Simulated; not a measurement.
# Cu3VSe4, PBE: a self-consistent calculation at fixed positions

Program: an electronic-structure code (development build), plane waves with its own PAW datasets. The cell is strained, with displaced atoms. It was generated, and needn't be a real material.

## Input

Lengths are in Å, energies in eV and positions fractional. Keys for the starting density, mixing and convergence are left out.

```yaml
crystal:
  lattice:
    - [5.694481, 0.004097, -0.013163]
    - [0.004097, 5.721536, -0.010827]
    - [-0.013163, -0.010827, 5.695889]
  atoms:
    - { symbol: Cu, position: [0.998728, 0.485831, 0.483751], spin: 1, spin_axis: [0.53323, 0.51633, 0.67013] }
    - { symbol: Cu, position: [0.519079, 0.066021, 0.48257], spin: 1, spin_axis: [0.0591, -0.00845, -0.99822] }
    - { symbol: Cu, position: [0.479506, 0.496718, 0.975677], spin: 1, spin_axis: [0.18383, -0.53386, -0.82535] }
    - { symbol: V, position: [0.525532, 0.497561, 0.516758], spin: 2, spin_axis: [0.38328, -0.0404, 0.92275] }
    - { symbol: Se, position: [0.266621, 0.271162, 0.268828] }
    - { symbol: Se, position: [0.216803, 0.752606, 0.729816] }
    - { symbol: Se, position: [0.741267, 0.780042, 0.243515] }
    - { symbol: Se, position: [0.727283, 0.251579, 0.733794] }
kpoints:
  mp_grid: { grid: [3, 3, 3], shift: [0.5, 0.5, 0.0] }
magnetization:
  noncollinear: true
  spin_orbit: false
scf:
  occupations: { method: cold, width: 0.0366 }
hamiltonian:
  pseudopotentials: { kind: paw }
  xc: pbe
basis:
  ecutwfc: 420
```

## Result

- Free energy: -44666.5369 eV per cell, -5583.3171 eV per atom (its zero depends on the PAW datasets)
- Energy extrapolated to zero smearing: -44666.5369 eV per cell
- Valence electrons: 134
- k-points at the start of the run: 27
- Spin: spinor wavefunctions, with every site's spin moment under 0.01 μB

Electrons near each atom are the smooth valence density's integral over a sphere (radii in Å: Cu 1.40, V 1.40, Se 1.40). The spheres may overlap, only waves up to 11 Å⁻¹ are summed, and the values aren't ionic charges.

| Atom | Electrons |
|---|---|
| Cu 1 | 18.61 |
| Cu 2 | 18.99 |
| Cu 3 | 18.51 |
| V 4 | 12.46 |
| Se 5 | 15.27 |
| Se 6 | 14.94 |
| Se 7 | 14.96 |
| Se 8 | 15.41 |

Long-wave Fourier components of the smooth valence density, as its integral over the cell times exp(-iG·r), in electrons:

| h k l | d, Å | Re | Im |
|---|---|---|---|
| 0 1 0 | 5.721 | -29.2 | -9.17 |
| 0 0 1 | 5.696 | -32.9 | 0.06 |
| 1 0 0 | 5.694 | -29.5 | 1.95 |
| 0 1 -1 | 4.044 | -3.80 | 13.6 |
| 1 1 0 | 4.039 | -4.12 | 16.5 |
| 1 0 -1 | 4.036 | -6.67 | -2.83 |
| 1 -1 0 | 4.033 | -5.73 | -4.77 |
| 0 1 1 | 4.029 | -5.35 | 5.32 |
| 1 0 1 | 4.018 | -5.97 | -3.96 |
| 1 1 -1 | 3.304 | 31.2 | -54.7 |
| 1 -1 -1 | 3.292 | 30.3 | 45.6 |
| 1 -1 1 | 3.291 | 44.2 | -31.7 |
| 1 1 1 | 3.285 | 33.2 | 47.6 |
| 0 2 0 | 2.861 | 4.74 | 0.12 |

This state isn't known to be the ground state.
